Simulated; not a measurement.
# Tl2Cr2S8, r2SCAN: a self-consistent calculation at fixed positions

Program: an electronic-structure code (development build), plane waves with its own PAW datasets. The cell is a known structure type with other elements put in, at an estimated volume. It was generated, and needn't be a real material.

## Input

Lengths are in Å, energies in eV and positions fractional. Keys for the starting density, mixing and convergence are left out.

```yaml
crystal:
  lattice:
    - [4.17917746, 4.17917746, 0.0]
    - [0.0, 4.17917746, 7.34516786]
    - [4.17917746, 0.0, 7.34516786]
  atoms:
    - { symbol: Tl, position: [0.25, 0.25, 0.25] }
    - { symbol: Tl, position: [0.75, 0.75, 0.75] }
    - { symbol: Cr, position: [0.0, 0.0, 0.0], spin: 3.0 }
    - { symbol: Cr, position: [0.5, 0.5, 0.5], spin: 3.0 }
    - { symbol: S, position: [0.25, 0.75, 0.25] }
    - { symbol: S, position: [0.75, 0.25, 0.75] }
    - { symbol: S, position: [0.25, 0.25, 0.75] }
    - { symbol: S, position: [0.75, 0.75, 0.25] }
    - { symbol: S, position: [0.36315, 0.63685, 0.63685] }
    - { symbol: S, position: [0.86315, 0.13685, 0.13685] }
    - { symbol: S, position: [0.13685, 0.86315, 0.86315] }
    - { symbol: S, position: [0.63685, 0.36315, 0.36315] }
kpoints:
  mp_grid: { grid: [4, 4, 4], shift: [0.0, 0.5, 0.5] }
magnetization:
  spin_polarized: true
scf:
  occupations: { method: methfessel_paxton, width: 0.0348 }
hamiltonian:
  pseudopotentials: { kind: paw }
  xc: r2scan
basis:
  ecutwfc: 500
```

## Result

- Free energy: -36923.8896 eV per cell, -3076.9908 eV per atom (its zero depends on the PAW datasets)
- Energy extrapolated to zero smearing: -36923.8897 eV per cell
- Valence electrons: 102
- k-points at the start of the run: 32 (the crystal's symmetry wasn't imposed)
- Spin: collinear
- Total spin moment of the cell: about 0.2 μB

Electrons near each atom are the smooth valence density's integral over a sphere (radii in Å: Tl 1.40, Cr 1.40, S 1.32). The spheres may overlap, only waves up to 11 Å⁻¹ are summed, and the values aren't ionic charges. The spin moments are the program's own, from other spheres that don't overlap.

| Atom | Electrons | Spin moment, μB |
|---|---|---|
| Tl 1 | 11.10 | 0.00 |
| Tl 2 | 11.10 | 0.00 |
| Cr 3 | 15.45 | 1.09 |
| Cr 4 | 15.45 | -1.08 |
| S 5 | 5.55 | -0.07 |
| S 6 | 5.55 | 0.11 |
| S 7 | 5.55 | 0.01 |
| S 8 | 5.55 | 0.01 |
| S 9 | 5.40 | -0.06 |
| S 10 | 5.39 | 0.09 |
| S 11 | 5.39 | 0.09 |
| S 12 | 5.40 | -0.06 |

Long-wave Fourier components of the smooth valence density, as its integral over the cell times exp(-iG·r), in electrons:

| h k l | d, Å | Re | Im |
|---|---|---|---|
| 0 1 1 | 7.345 | 20.6 | 0.00 |
| 1 0 1 | 4.179 | 19.9 | 0.01 |
| 1 1 0 | 4.179 | 19.9 | 0.00 |
| 0 2 2 | 3.673 | 38.1 | 0.00 |
| 1 0 -1 | 3.632 | 35.3 | 0.00 |
| 1 1 2 | 3.632 | 35.3 | 0.00 |
| 1 -1 0 | 3.632 | 35.3 | 0.00 |
| 1 2 1 | 3.632 | 35.3 | 0.00 |
| 0 1 -1 | 2.955 | 32.2 | -0.01 |
| 2 1 1 | 2.955 | 32.2 | 0.01 |
| 1 2 3 | 2.759 | -3.46 | 0.00 |
| 1 3 2 | 2.759 | -3.46 | 0.00 |
| 1 -2 -1 | 2.759 | -3.46 | 0.00 |
| 1 -1 -2 | 2.759 | -3.46 | 0.00 |

This state isn't known to be the ground state.
